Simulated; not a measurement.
# Fe2Ge2Er, PBE: a self-consistent calculation at fixed positions

Program: an electronic-structure code (development build), plane waves with its own PAW datasets. The cell matches entry 1539809 of the Crystallography Open Database, at 0.993 times its volume per atom.

## Input

Lengths are in Å, energies in eV and positions fractional. Keys for the starting density, mixing and convergence are left out.

```yaml
crystal:
  lattice:
    - [0.0, 3.922832, 0.0]
    - [3.922832, 0.0, 0.0]
    - [1.961416, 1.961416, -5.196356]
  atoms:
    - { symbol: Fe, position: [0.75, 0.25, 0.5] }
    - { symbol: Fe, position: [0.25, 0.75, 0.5] }
    - { symbol: Ge, position: [0.375, 0.375, 0.25] }
    - { symbol: Ge, position: [0.625, 0.625, 0.75] }
    - { symbol: Er, position: [0.0, 0.0, 0.0] }
kpoints:
  mp_grid: { grid: [5, 5, 4], shift: [0.5, 0.5, 0.0] }
magnetization:
  spin_polarized: false
scf:
  occupations: { method: fermi_dirac }
  lower_state_search: "off"
hamiltonian:
  pseudopotentials: { kind: paw }
  xc: pbe
basis:
  ecutwfc: 420
```

## Result

- Free energy: -29638.9669 eV per cell, -5927.7934 eV per atom (its zero depends on the PAW datasets)
- Energy extrapolated to zero smearing: -29638.6082 eV per cell
- Valence electrons: 82
- k-points at the start of the run: 33
- Spin: not polarised

Electrons near each atom are the smooth valence density's integral over a sphere (radii in Å: Fe 1.40, Ge 1.40, Er 1.40). The spheres may overlap, only waves up to 11 Å⁻¹ are summed, and the values aren't ionic charges.

| Atom | Electrons |
|---|---|
| Fe 1 | 15.96 |
| Fe 2 | 15.96 |
| Ge 3 | 13.48 |
| Ge 4 | 13.48 |
| Er 5 | 20.03 |

Long-wave Fourier components of the smooth valence density, as its integral over the cell times exp(-iG·r), in electrons:

| h k l | d, Å | Re | Im |
|---|---|---|---|
| 0 0 1 | 5.196 | -9.75 | 0.00 |
| 0 1 0 | 3.670 | 1.14 | 0.00 |
| 0 1 1 | 3.670 | 1.14 | 0.00 |
| 1 0 0 | 3.670 | 1.14 | 0.00 |
| 1 0 1 | 3.670 | 1.14 | 0.00 |
| 1 1 1 | 2.774 | 10.4 | 0.00 |
| 1 -1 0 | 2.774 | 10.4 | 0.00 |
| 0 0 2 | 2.598 | 16.1 | 0.00 |
| 0 1 2 | 2.597 | 25.6 | 0.00 |
| 0 1 -1 | 2.597 | 25.6 | 0.00 |
| 1 0 2 | 2.597 | 25.6 | 0.00 |
| 1 0 -1 | 2.597 | 25.6 | 0.00 |
| 1 1 0 | 2.447 | 32.5 | 0.00 |
| 1 1 2 | 2.447 | 32.5 | 0.00 |

This state isn't known to be the ground state.
